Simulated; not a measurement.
# RuHf, r2SCAN: a self-consistent calculation at fixed positions

Program: an electronic-structure code (development build), plane waves with its own PAW datasets. The cell matches entry 1523508 of the Crystallography Open Database, at 1.058 times its volume per atom.

## Input

Lengths are in Å, energies in eV and positions fractional. Keys for the starting density, mixing and convergence are left out.

```yaml
crystal:
  lattice:
    - [3.285677, 0.0, 0.0]
    - [0.0, 3.285677, 0.0]
    - [0.0, 0.0, 3.285677]
  atoms:
    - { symbol: Ru, position: [0.5, 0.5, 0.5] }
    - { symbol: Hf, position: [0.0, 0.0, 0.0] }
kpoints:
  mp_grid: { grid: [6, 6, 6], shift: [0.5, 0.5, 0.5] }
magnetization:
  spin_polarized: false
scf:
  occupations: { method: fermi_dirac, width: 0.0168 }
  lower_state_search: "off"
hamiltonian:
  pseudopotentials: { kind: paw }
  xc: r2scan
basis:
  ecutwfc: 500
```

## Result

- Free energy: -21625.4610 eV per cell, -10812.7305 eV per atom (its zero depends on the PAW datasets)
- Energy extrapolated to zero smearing: -21625.4610 eV per cell
- Valence electrons: 42
- k-points at the start of the run: 10
- Spin: not polarised

Electrons near each atom are the smooth valence density's integral over a sphere (radii in Å: Ru 1.40, Hf 1.40). The spheres may overlap, only waves up to 11 Å⁻¹ are summed, and the values aren't ionic charges.

| Atom | Electrons |
|---|---|
| Ru 1 | 15.21 |
| Hf 2 | 24.01 |

Long-wave Fourier components of the smooth valence density, as its integral over the cell times exp(-iG·r), in electrons:

| h k l | d, Å | Re | Im |
|---|---|---|---|
| 0 0 1 | 3.286 | 7.90 | 0.00 |
| 0 1 0 | 3.286 | 7.90 | 0.00 |
| 1 0 0 | 3.286 | 7.90 | 0.00 |
| 0 1 1 | 2.323 | 21.4 | 0.00 |
| 0 1 -1 | 2.323 | 21.4 | 0.00 |
| 1 0 1 | 2.323 | 21.4 | 0.00 |
| 1 0 -1 | 2.323 | 21.4 | 0.00 |
| 1 1 0 | 2.323 | 21.4 | 0.00 |
| 1 -1 0 | 2.323 | 21.4 | 0.00 |
| 1 1 1 | 1.897 | 6.24 | 0.00 |
| 1 1 -1 | 1.897 | 6.24 | 0.00 |
| 1 -1 1 | 1.897 | 6.24 | 0.00 |
| 1 -1 -1 | 1.897 | 6.24 | 0.00 |
| 0 0 2 | 1.643 | 13.1 | 0.00 |

This state isn't known to be the ground state.
